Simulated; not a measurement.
# Cd8Ag8, revPBE: a self-consistent calculation at fixed positions

Program: an electronic-structure code (development build), plane waves with its own PAW datasets. The cell is a slab in vacuum. It was generated, and needn't be a real material.

## Input

Lengths are in Å, energies in eV and positions fractional. Keys for the starting density, mixing and convergence are left out.

```yaml
crystal:
  lattice:
    - [8.402198, 0.0, 0.0]
    - [0.027187, -7.947355, 0.0]
    - [0.0, 0.0, 23.0659179]
  atoms:
    - { symbol: Cd, position: [0.876574, 0.099767, 0.59433158] }
    - { symbol: Cd, position: [0.387835, 0.914719, 0.48491488] }
    - { symbol: Cd, position: [0.181347, 0.379331, 0.46829723] }
    - { symbol: Cd, position: [0.642833, 0.589991, 0.61591104] }
    - { symbol: Cd, position: [0.156236, 0.891934, 0.63149093] }
    - { symbol: Cd, position: [0.653365, 0.133436, 0.46150887] }
    - { symbol: Cd, position: [0.890488, 0.611997, 0.48406084] }
    - { symbol: Cd, position: [0.373793, 0.407611, 0.59438195] }
    - { symbol: Ag, position: [0.128899, 0.118888, 0.52405682] }
    - { symbol: Ag, position: [0.616794, 0.887603, 0.56906711] }
    - { symbol: Ag, position: [0.845928, 0.384437, 0.37237922] }
    - { symbol: Ag, position: [0.38139, 0.5843, 0.43524566] }
    - { symbol: Ag, position: [0.896188, 0.908039, 0.4321494] }
    - { symbol: Ag, position: [0.404974, 0.073771, 0.36850907] }
    - { symbol: Ag, position: [0.131051, 0.572016, 0.56331155] }
    - { symbol: Ag, position: [0.608079, 0.415901, 0.50601057] }
kpoints:
  mp_grid: { grid: [2, 3, 1], shift: [0.0, 0.5, 0.0] }
magnetization:
  spin_polarized: false
scf:
  occupations: { method: fermi_dirac }
  lower_state_search: "off"
hamiltonian:
  pseudopotentials: { kind: paw }
  xc: revpbe
efield:
  axis: 3
  dipole_correction: true
  amplitude: -0.191
basis:
  ecutwfc: 420
```

## Result

- Free energy: -126843.4711 eV per cell, -7927.7169 eV per atom (its zero depends on the PAW datasets)
- Energy extrapolated to zero smearing: -126843.3785 eV per cell
- Valence electrons: 312
- k-points at the start of the run: 4
- Spin: not polarised

Electrons near each atom are the smooth valence density's integral over a sphere (radii in Å: Cd 1.40, Ag 1.40). The spheres may overlap, only waves up to 11 Å⁻¹ are summed, and the values aren't ionic charges.

| Atom | Electrons |
|---|---|
| Cd 1 | 18.67 |
| Cd 2 | 18.67 |
| Cd 3 | 18.86 |
| Cd 4 | 18.70 |
| Cd 5 | 18.61 |
| Cd 6 | 18.73 |
| Cd 7 | 18.68 |
| Cd 8 | 18.75 |
| Ag 9 | 18.07 |
| Ag 10 | 17.99 |
| Ag 11 | 17.81 |
| Ag 12 | 18.00 |
| Ag 13 | 17.92 |
| Ag 14 | 17.84 |
| Ag 15 | 18.05 |
| Ag 16 | 18.07 |

Long-wave Fourier components of the smooth valence density, as its integral over the cell times exp(-iG·r), in electrons:

| h k l | d, Å | Re | Im |
|---|---|---|---|
| 0 0 1 | 23.066 | -272 | 13.6 |
| 0 0 2 | 11.533 | 172 | -20.5 |
| 1 0 0 | 8.402 | -10.0 | -2.50 |
| 0 1 0 | 7.947 | -3.57 | -7.31 |
| 1 0 1 | 7.895 | 15.2 | 6.67 |
| 1 0 -1 | 7.895 | 1.96 | -1.84 |
| 0 0 3 | 7.689 | -60.9 | 16.4 |
| 0 1 1 | 7.514 | -14.0 | 4.63 |
| 0 1 -1 | 7.514 | 25.1 | 8.24 |
| 1 0 2 | 6.791 | -13.9 | -8.03 |
| 1 0 -2 | 6.791 | 3.89 | 2.38 |
| 0 1 2 | 6.544 | 15.1 | -1.35 |
| 0 1 -2 | 6.544 | -33.9 | -7.89 |
| 1 1 0 | 5.784 | 6.50 | 2.29 |

This state isn't known to be the ground state.
